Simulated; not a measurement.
# RbHgI3, PBE: a self-consistent calculation at fixed positions

Program: an electronic-structure code (development build), plane waves with its own PAW datasets. The cell is a known structure type with other elements put in, then strained and with its atoms displaced. It was generated, and needn't be a real material.

## Input

Lengths are in Å, energies in eV and positions fractional. Keys for the starting density, mixing and convergence are left out.

```yaml
crystal:
  lattice:
    - [5.457321, 0.010334, -0.046011]
    - [0.010334, 5.565678, 0.040915]
    - [-0.046011, 0.040915, 5.647101]
  atoms:
    - { symbol: Rb, position: [0.999418, 0.998353, 0.940253] }
    - { symbol: Hg, position: [0.511502, 0.548085, 0.467944] }
    - { symbol: I, position: [0.970377, 0.480926, 0.520169] }
    - { symbol: I, position: [0.533884, 0.959264, 0.478882] }
    - { symbol: I, position: [0.463631, 0.485178, 0.995063] }
kpoints:
  mp_grid: { grid: [4, 3, 3], shift: [0.5, 0.5, 0.0] }
magnetization:
  spin_polarized: false
scf:
  occupations: { method: gaussian, width: 0.0306 }
  lower_state_search: "off"
hamiltonian:
  pseudopotentials: { kind: paw }
  xc: pbe
basis:
  ecutwfc: 420
```

## Result

- Free energy: -39620.1814 eV per cell, -7924.0363 eV per atom (its zero depends on the PAW datasets)
- Energy extrapolated to zero smearing: -39620.1814 eV per cell
- Valence electrons: 80
- k-points at the start of the run: 18
- Spin: not polarised

Electrons near each atom are the smooth valence density's integral over a sphere (radii in Å: Rb 1.40, Hg 1.40, I 1.40). The spheres may overlap, only waves up to 11 Å⁻¹ are summed, and the values aren't ionic charges.

| Atom | Electrons |
|---|---|
| Rb 1 | 7.45 |
| Hg 2 | 18.99 |
| I 3 | 15.25 |
| I 4 | 15.40 |
| I 5 | 15.19 |

Long-wave Fourier components of the smooth valence density, as its integral over the cell times exp(-iG·r), in electrons:

| h k l | d, Å | Re | Im |
|---|---|---|---|
| 0 0 1 | 5.646 | -24.6 | -0.53 |
| 0 1 0 | 5.565 | -24.2 | 5.73 |
| 1 0 0 | 5.457 | -24.0 | 3.66 |
| 0 1 1 | 3.993 | 8.59 | -5.76 |
| 1 0 -1 | 3.957 | 7.20 | -16.5 |
| 0 1 -1 | 3.935 | 5.52 | -8.46 |
| 1 1 0 | 3.904 | 6.87 | -5.73 |
| 1 0 1 | 3.892 | 7.78 | -0.92 |
| 1 -1 0 | 3.889 | 8.80 | 9.73 |
| 1 -1 -1 | 3.236 | 21.2 | -4.99 |
| 1 1 -1 | 3.213 | 23.9 | 12.2 |
| 1 1 1 | 3.209 | 22.4 | 11.5 |
| 1 -1 1 | 3.170 | 23.4 | -6.24 |
| 0 0 2 | 2.823 | 41.7 | 7.97 |

This state isn't known to be the ground state.
